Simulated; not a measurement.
# Lu2Si2Al, PBE: a self-consistent calculation at fixed positions

Program: an electronic-structure code (development build), plane waves with its own PAW datasets. The cell is strained, with displaced atoms. It was generated, and needn't be a real material.

## Input

Lengths are in Å, energies in eV and positions fractional. Keys for the starting density, mixing and convergence are left out.

```yaml
crystal:
  lattice:
    - [-0.074309, 0.047951, 3.912772]
    - [4.136532, -2.734452, 1.844303]
    - [4.250663, 2.793643, -2.00061]
  atoms:
    - { symbol: Lu, position: [0.464143, 0.715733, 0.691844] }
    - { symbol: Lu, position: [0.558611, 0.24935, 0.292759] }
    - { symbol: Si, position: [0.727908, 0.730068, 0.286341] }
    - { symbol: Si, position: [0.241904, 0.354151, 0.714068] }
    - { symbol: Al, position: [0.010871, 0.008654, 0.956962] }
kpoints:
  mp_grid: { grid: [6, 4, 4], shift: [0.0, 0.0, 0.5] }
magnetization:
  spin_polarized: false
scf:
  occupations: { method: gaussian, width: 0.0241 }
  lower_state_search: "off"
hamiltonian:
  pseudopotentials: { kind: paw }
  xc: pbe
basis:
  ecutwfc: 420
```

## Result

- Free energy: -31275.5423 eV per cell, -6255.1085 eV per atom (its zero depends on the PAW datasets)
- Energy extrapolated to zero smearing: -31275.5419 eV per cell
- Valence electrons: 61
- k-points at the start of the run: 48
- Spin: not polarised

Electrons near each atom are the smooth valence density's integral over a sphere (radii in Å: Lu 1.40, Si 1.40, Al 1.40). The spheres may overlap, only waves up to 11 Å⁻¹ are summed, and the values aren't ionic charges.

| Atom | Electrons |
|---|---|
| Lu 1 | 23.19 |
| Lu 2 | 23.04 |
| Si 3 | 3.72 |
| Si 4 | 3.79 |
| Al 5 | 2.28 |

Long-wave Fourier components of the smooth valence density, as its integral over the cell times exp(-iG·r), in electrons:

| h k l | d, Å | Re | Im |
|---|---|---|---|
| 0 0 1 | 4.674 | -12.7 | -0.18 |
| 0 1 0 | 4.610 | -4.60 | -0.05 |
| 0 1 1 | 4.191 | -31.0 | -6.69 |
| 1 0 -1 | 3.596 | -1.63 | -0.75 |
| 1 1 0 | 3.493 | 12.7 | 0.95 |
| 1 0 0 | 3.239 | -33.7 | 2.38 |
| 1 1 -1 | 3.164 | -33.1 | -0.24 |
| 0 1 -1 | 2.787 | 30.9 | 2.25 |
| 1 -1 -1 | 2.591 | 30.5 | -7.12 |
| 1 0 -2 | 2.574 | 29.7 | -4.98 |
| 1 1 1 | 2.535 | 22.9 | 2.08 |
| 0 1 2 | 2.513 | 20.1 | 4.29 |
| 0 2 1 | 2.483 | 14.3 | 4.34 |
| 1 2 0 | 2.479 | 26.8 | 3.50 |

This state isn't known to be the ground state.
